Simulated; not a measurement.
# Ag5Ba2LaS6, RPBE: a self-consistent calculation at fixed positions

Program: an electronic-structure code (development build), plane waves with its own PAW datasets. The cell is strained, with displaced atoms. It was generated, and needn't be a real material.

## Input

Lengths are in Å, energies in eV and positions fractional. Keys for the starting density, mixing and convergence are left out.

```yaml
crystal:
  lattice:
    - [-0.008242, 4.191697, 0.016534]
    - [6.941446, -2.109402, 0.049237]
    - [0.845519, -0.045518, -11.138016]
  atoms:
    - { symbol: Ag, position: [0.035668, 0.047265, 0.744761] }
    - { symbol: Ag, position: [0.986953, 0.948393, 0.248194] }
    - { symbol: Ag, position: [0.98661, 0.990251, 0.996892] }
    - { symbol: Ba, position: [0.217273, 0.511129, 0.289391] }
    - { symbol: Ba, position: [0.777417, 0.478002, 0.695299] }
    - { symbol: La, position: [0.472672, 0.013837, 0.495712] }
    - { symbol: S, position: [0.210944, 0.335062, 0.902935] }
    - { symbol: S, position: [0.813936, 0.671607, 0.115281] }
    - { symbol: S, position: [0.147152, 0.267102, 0.553281] }
    - { symbol: S, position: [0.840413, 0.725392, 0.460252] }
    - { symbol: Ag, position: [0.318515, 0.714348, 0.962341] }
    - { symbol: Ag, position: [0.660974, 0.280492, 0.033667] }
    - { symbol: S, position: [0.413349, 0.806317, 0.746372] }
    - { symbol: S, position: [0.614252, 0.185155, 0.267021] }
kpoints:
  mp_grid: { grid: [5, 3, 2], shift: [0.0, 0.5, 0.5] }
magnetization:
  spin_polarized: false
scf:
  occupations: { method: gaussian, width: 0.2938 }
  lower_state_search: "off"
hamiltonian:
  pseudopotentials: { kind: paw }
  xc: rpbe
basis:
  ecutwfc: 420
```

## Result

- Free energy: -61617.9557 eV per cell, -4401.2825 eV per atom (its zero depends on the PAW datasets)
- Energy extrapolated to zero smearing: -61617.9557 eV per cell
- Valence electrons: 162
- k-points at the start of the run: 15
- Spin: not polarised

Electrons near each atom are the smooth valence density's integral over a sphere (radii in Å: Ag 1.40, Ba 1.40, La 1.40, S 1.32). The spheres may overlap, only waves up to 11 Å⁻¹ are summed, and the values aren't ionic charges.

| Atom | Electrons |
|---|---|
| Ag 1 | 18.04 |
| Ag 2 | 18.05 |
| Ag 3 | 18.08 |
| Ba 4 | 7.41 |
| Ba 5 | 7.41 |
| La 6 | 8.24 |
| S 7 | 5.35 |
| S 8 | 5.40 |
| S 9 | 5.47 |
| S 10 | 5.36 |
| Ag 11 | 18.03 |
| Ag 12 | 18.02 |
| S 13 | 5.35 |
| S 14 | 5.39 |

Long-wave Fourier components of the smooth valence density, as the integral over the cell of the density times exp(-iG·r), in electrons:

| h k l | d, Å | Re | Im |
|---|---|---|---|
| 0 0 1 | 11.144 | 35.7 | 0.27 |
| 0 1 0 | 6.922 | 33.9 | 0.34 |
| 0 1 1 | 6.066 | 6.38 | 2.21 |
| 0 1 -1 | 5.710 | -0.21 | 1.78 |
| 0 0 2 | 5.572 | 10.4 | -0.88 |
| 0 1 2 | 4.491 | -19.3 | -0.36 |
| 0 1 -2 | 4.204 | 1.42 | -1.11 |
| 1 -1 0 | 4.015 | 17.2 | -4.24 |
| 1 0 0 | 4.008 | 26.9 | -2.21 |
| 1 -1 -1 | 3.811 | 6.28 | 0.26 |
| 1 0 1 | 3.786 | 15.0 | -0.24 |
| 1 0 -1 | 3.757 | -7.48 | 0.67 |
| 1 -1 1 | 3.745 | -10.7 | 1.88 |
| 0 0 3 | 3.715 | 33.5 | 3.29 |

This state isn't known to be the ground state.
